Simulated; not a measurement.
# Tb2Te2O11FBa4, PBE: a self-consistent calculation at fixed positions

Program: an electronic-structure code (development build), plane waves with its own PAW datasets. The cell is a crystal's, with a point defect. It was generated, and needn't be a real material.

## Input

Lengths are in Å, energies in eV and positions fractional. Keys for the starting density, mixing and convergence are left out.

```yaml
crystal:
  lattice:
    - [-4.305413, 8.575384, 4.333889]
    - [4.147428, -0.013347, 4.202598]
    - [4.157934, 4.225879, -0.023853]
  atoms:
    - { symbol: Tb, position: [0.249379, 0.754697, 0.501124] }
    - { symbol: Tb, position: [0.74763, 0.24084, 0.502548] }
    - { symbol: Te, position: [0.000673, 0.010103, 0.995382] }
    - { symbol: Te, position: [0.505401, 0.490916, 0.997874] }
    - { symbol: O, position: [0.371269, 0.603478, 0.258972] }
    - { symbol: O, position: [0.880038, 0.092884, 0.247721] }
    - { symbol: O, position: [0.114176, 0.885748, 0.243699] }
    - { symbol: O, position: [0.60871, 0.361894, 0.257787] }
    - { symbol: O, position: [0.11467, 0.867756, 0.780314] }
    - { symbol: O, position: [0.622443, 0.391135, 0.764603] }
    - { symbol: O, position: [0.389793, 0.617392, 0.780238] }
    - { symbol: O, position: [0.891813, 0.133934, 0.75713] }
    - { symbol: O, position: [0.120155, 0.357411, 0.748779] }
    - { symbol: F, position: [0.616785, 0.853958, 0.755869] }
    - { symbol: O, position: [0.375126, 0.11994, 0.2518] }
    - { symbol: O, position: [0.884812, 0.660097, 0.234712] }
    - { symbol: Ba, position: [0.129535, 0.36588, 0.237379] }
    - { symbol: Ba, position: [0.63082, 0.886416, 0.233578] }
    - { symbol: Ba, position: [0.382071, 0.120595, 0.744411] }
    - { symbol: Ba, position: [0.883205, 0.620048, 0.748711] }
kpoints:
  mp_grid: { grid: [2, 4, 4], shift: [0.5, 0.5, 0.5] }
magnetization:
  spin_polarized: false
scf:
  occupations: { method: gaussian, width: 0.1262 }
  lower_state_search: "off"
hamiltonian:
  pseudopotentials: { kind: paw }
  xc: pbe
basis:
  ecutwfc: 420
```

## Result

- Free energy: -64699.9952 eV per cell, -3234.9998 eV per atom (its zero depends on the PAW datasets)
- Energy extrapolated to zero smearing: -64699.6962 eV per cell
- Valence electrons: 183
- k-points at the start of the run: 16
- Spin: not polarised

Electrons near each atom are the smooth valence density's integral over a sphere (radii in Å: Tb 1.40, Te 1.40, O 0.95, F 0.96, Ba 1.40). The spheres may overlap, only waves up to 11 Å⁻¹ are summed, and the values aren't ionic charges.

| Atom | Electrons |
|---|---|
| Tb 1 | 17.31 |
| Tb 2 | 17.21 |
| Te 3 | 15.09 |
| Te 4 | 14.96 |
| O 5 | 5.68 |
| O 6 | 5.76 |
| O 7 | 5.70 |
| O 8 | 5.73 |
| O 9 | 5.73 |
| O 10 | 5.78 |
| O 11 | 5.74 |
| O 12 | 5.73 |
| O 13 | 5.72 |
| F 14 | 6.81 |
| O 15 | 5.70 |
| O 16 | 5.71 |
| Ba 17 | 7.36 |
| Ba 18 | 7.36 |
| Ba 19 | 7.36 |
| Ba 20 | 7.37 |

Long-wave Fourier components of the smooth valence density, as its integral over the cell times exp(-iG·r), in electrons:

| h k l | d, Å | Re | Im |
|---|---|---|---|
| 1 0 0 | 9.930 | -0.29 | 0.38 |
| 1 0 1 | 5.102 | -0.61 | -0.28 |
| 0 1 0 | 5.082 | 3.11 | -0.56 |
| 0 1 1 | 5.022 | -1.80 | -2.28 |
| 2 0 0 | 4.965 | 1.36 | -2.34 |
| 0 0 1 | 4.880 | -1.71 | 1.45 |
| 1 -1 0 | 4.863 | -0.29 | 0.46 |
| 1 1 1 | 4.842 | 2.68 | -1.48 |
| 2 0 1 | 4.260 | 52.7 | 1.50 |
| 1 1 0 | 4.247 | 50.3 | 2.00 |
| 1 -1 -1 | 4.191 | 52.2 | 1.73 |
| 1 0 -1 | 3.897 | 2.18 | 0.78 |
| 2 1 1 | 3.894 | 1.15 | 2.58 |
| 2 -1 0 | 3.889 | -0.05 | 1.46 |

This state isn't known to be the ground state.
